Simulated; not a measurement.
# N6Th3Li6, PBE: a self-consistent calculation at fixed positions

Program: an electronic-structure code (development build), plane waves with its own PAW datasets. The cell is strained, with displaced atoms. It was generated, and needn't be a real material.

## Input

Lengths are in Å, energies in eV and positions fractional. Keys for the starting density, mixing and convergence are left out.

```yaml
crystal:
  lattice:
    - [3.075338, 5.392795, -0.080567]
    - [-3.200768, 5.465212, 0.042408]
    - [-0.106618, -0.019101, 5.471692]
  atoms:
    - { symbol: "N", position: [0.316195, 0.667918, 0.284311] }
    - { symbol: "N", position: [0.966911, 0.372107, 0.282606] }
    - { symbol: "N", position: [0.672027, 0.972921, 0.265897] }
    - { symbol: "N", position: [0.688697, 0.293144, 0.750964] }
    - { symbol: "N", position: [0.994449, 0.658747, 0.73101] }
    - { symbol: "N", position: [0.325645, 0.027953, 0.744698] }
    - { symbol: Th, position: [0.999052, 0.97572, 0.986772] }
    - { symbol: Th, position: [0.331484, 0.358025, 0.984417] }
    - { symbol: Th, position: [0.691678, 0.669005, 0.987037] }
    - { symbol: Li, position: [0.354957, 0.695572, 0.609506] }
    - { symbol: Li, position: [0.959296, 0.346804, 0.612678] }
    - { symbol: Li, position: [0.678775, 0.969483, 0.640134] }
    - { symbol: Li, position: [0.632327, 0.335504, 0.378886] }
    - { symbol: Li, position: [0.019547, 0.671056, 0.374822] }
    - { symbol: Li, position: [0.328777, 0.027115, 0.35974] }
kpoints:
  mp_grid: { grid: [4, 4, 4], shift: [0.0, 0.0, 0.0] }
magnetization:
  spin_polarized: false
scf:
  occupations: { method: tetrahedron }
  lower_state_search: "off"
hamiltonian:
  pseudopotentials: { kind: paw }
  xc: pbe
basis:
  ecutwfc: 420
```

## Result

- Free energy: -43244.8024 eV per cell, -2882.9868 eV per atom (its zero depends on the PAW datasets)
- Valence electrons: 84
- k-points at the start of the run: 36
- Spin: not polarised

Electrons near each atom are the smooth valence density's integral over a sphere (radii in Å: N 1.02, Th 1.40, Li 1.40). The spheres may overlap, only waves up to 11 Å⁻¹ are summed, and the values aren't ionic charges.

| Atom | Electrons |
|---|---|
| N 1 | 4.83 |
| N 2 | 4.76 |
| N 3 | 4.79 |
| N 4 | 4.86 |
| N 5 | 4.92 |
| N 6 | 4.77 |
| Th 7 | 8.74 |
| Th 8 | 8.70 |
| Th 9 | 8.78 |
| Li 10 | 3.58 |
| Li 11 | 3.81 |
| Li 12 | 3.70 |
| Li 13 | 3.34 |
| Li 14 | 3.89 |
| Li 15 | 3.27 |

Long-wave Fourier components of the smooth valence density, as its integral over the cell times exp(-iG·r), in electrons:

| h k l | d, Å | Re | Im |
|---|---|---|---|
| 0 1 0 | 5.486 | -0.99 | 2.53 |
| 0 0 1 | 5.468 | 11.0 | 1.97 |
| 1 1 0 | 5.428 | -1.78 | 3.17 |
| 1 0 0 | 5.376 | 1.95 | 1.96 |
| 0 1 1 | 3.933 | 2.29 | 2.31 |
| 1 0 -1 | 3.908 | 1.20 | 0.41 |
| 1 1 -1 | 3.867 | -0.52 | 2.37 |
| 1 1 1 | 3.838 | -0.02 | 1.96 |
| 0 1 -1 | 3.815 | -1.59 | -1.13 |
| 1 0 1 | 3.764 | -0.44 | 1.08 |
| 1 2 0 | 3.166 | -4.04 | -1.02 |
| 1 -1 0 | 3.136 | -5.13 | -1.41 |
| 2 1 0 | 3.103 | -2.75 | -2.01 |
| 1 -1 -1 | 2.767 | 5.71 | -1.97 |

This state isn't known to be the ground state.
